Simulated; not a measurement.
# VTaSr2O6, PBE +U: a self-consistent calculation at fixed positions

Program: an electronic-structure code (development build), plane waves with its own PAW datasets. The cell is a known structure type with other elements put in, at an estimated volume. It was generated, and needn't be a real material.

## Input

Lengths are in Å, energies in eV and positions fractional. Keys for the starting density, mixing and convergence are left out.

```yaml
crystal:
  lattice:
    - [0.0, 3.9633, 3.9633]
    - [3.9633, 0.0, 3.9633]
    - [3.9633, 3.9633, 0.0]
  atoms:
    - { symbol: V, position: [0.0, 0.0, 0.0], spin: 2.0 }
    - { symbol: Ta, position: [0.5, 0.5, 0.5] }
    - { symbol: Sr, position: [0.25, 0.25, 0.25] }
    - { symbol: Sr, position: [0.75, 0.75, 0.75] }
    - { symbol: O, position: [0.751053415, 0.248946585, 0.248946585] }
    - { symbol: O, position: [0.248946585, 0.751053415, 0.751053415] }
    - { symbol: O, position: [0.248946585, 0.751053415, 0.248946585] }
    - { symbol: O, position: [0.751053415, 0.248946585, 0.751053415] }
    - { symbol: O, position: [0.248946585, 0.248946585, 0.751053415] }
    - { symbol: O, position: [0.751053415, 0.751053415, 0.248946585] }
kpoints:
  mp_grid: { grid: [4, 4, 4], shift: [0.0, 0.0, 0.0] }
magnetization:
  spin_polarized: true
scf:
  occupations: { method: fermi_dirac, width: 0.0222 }
hamiltonian:
  pseudopotentials: { kind: paw }
  xc: pbe
  hubbard:
    projectors: all-electron-ortho-atomic
    sites: [{ species: V, l: d, u_eff: 5.14 }]
basis:
  ecutwfc: 420
```

## Result

- Free energy: -23348.3486 eV per cell, -2334.8349 eV per atom (its zero depends on the PAW datasets)
- Energy extrapolated to zero smearing: -23348.3486 eV per cell
- Valence electrons: 82
- k-points at the start of the run: 36 (the crystal's symmetry wasn't imposed)
- Spin: collinear
- Total spin moment of the cell: about 2.0 μB

Electrons near each atom are the smooth valence density's integral over a sphere (radii in Å: V 1.40, Ta 1.40, Sr 1.40, O 0.95). The spheres may overlap, only waves up to 11 Å⁻¹ are summed, and the values aren't ionic charges. The spin moments are the program's own, from other spheres that don't overlap.

| Atom | Electrons | Spin moment, μB |
|---|---|---|
| V 1 | 13.01 | 1.50 |
| Ta 2 | 11.96 | 0.02 |
| Sr 3 | 8.04 | 0.00 |
| Sr 4 | 8.04 | 0.00 |
| O 5 | 5.78 | 0.00 |
| O 6 | 5.78 | 0.00 |
| O 7 | 5.78 | 0.00 |
| O 8 | 5.78 | 0.00 |
| O 9 | 5.78 | 0.00 |
| O 10 | 5.78 | 0.00 |

Eigenvalues of the Hubbard occupation matrices (spin up; spin down):

- V 1 3d: 0.12 0.24 0.24 0.98 0.98; 0.07 0.07 0.09 0.21 0.21

Long-wave Fourier components of the smooth valence density, as its integral over the cell times exp(-iG·r), in electrons:

| h k l | d, Å | Re | Im |
|---|---|---|---|
| 0 0 1 | 4.576 | 1.32 | 0.00 |
| 0 1 0 | 4.576 | 1.32 | 0.00 |
| 1 0 0 | 4.576 | 1.34 | 0.00 |
| 1 1 1 | 4.576 | 1.32 | 0.00 |
| 0 1 1 | 3.963 | 16.1 | 0.00 |
| 1 0 1 | 3.963 | 16.1 | 0.00 |
| 1 1 0 | 3.963 | 16.1 | 0.00 |
| 1 2 1 | 2.803 | 13.5 | 0.00 |
| 2 1 1 | 2.803 | 13.6 | 0.00 |
| 0 1 -1 | 2.803 | 13.5 | 0.00 |
| 1 0 -1 | 2.803 | 13.6 | 0.00 |
| 1 1 2 | 2.803 | 13.5 | 0.00 |
| 1 -1 0 | 2.803 | 13.6 | 0.00 |
| 0 1 2 | 2.390 | 2.06 | 0.00 |

This state isn't known to be the ground state.
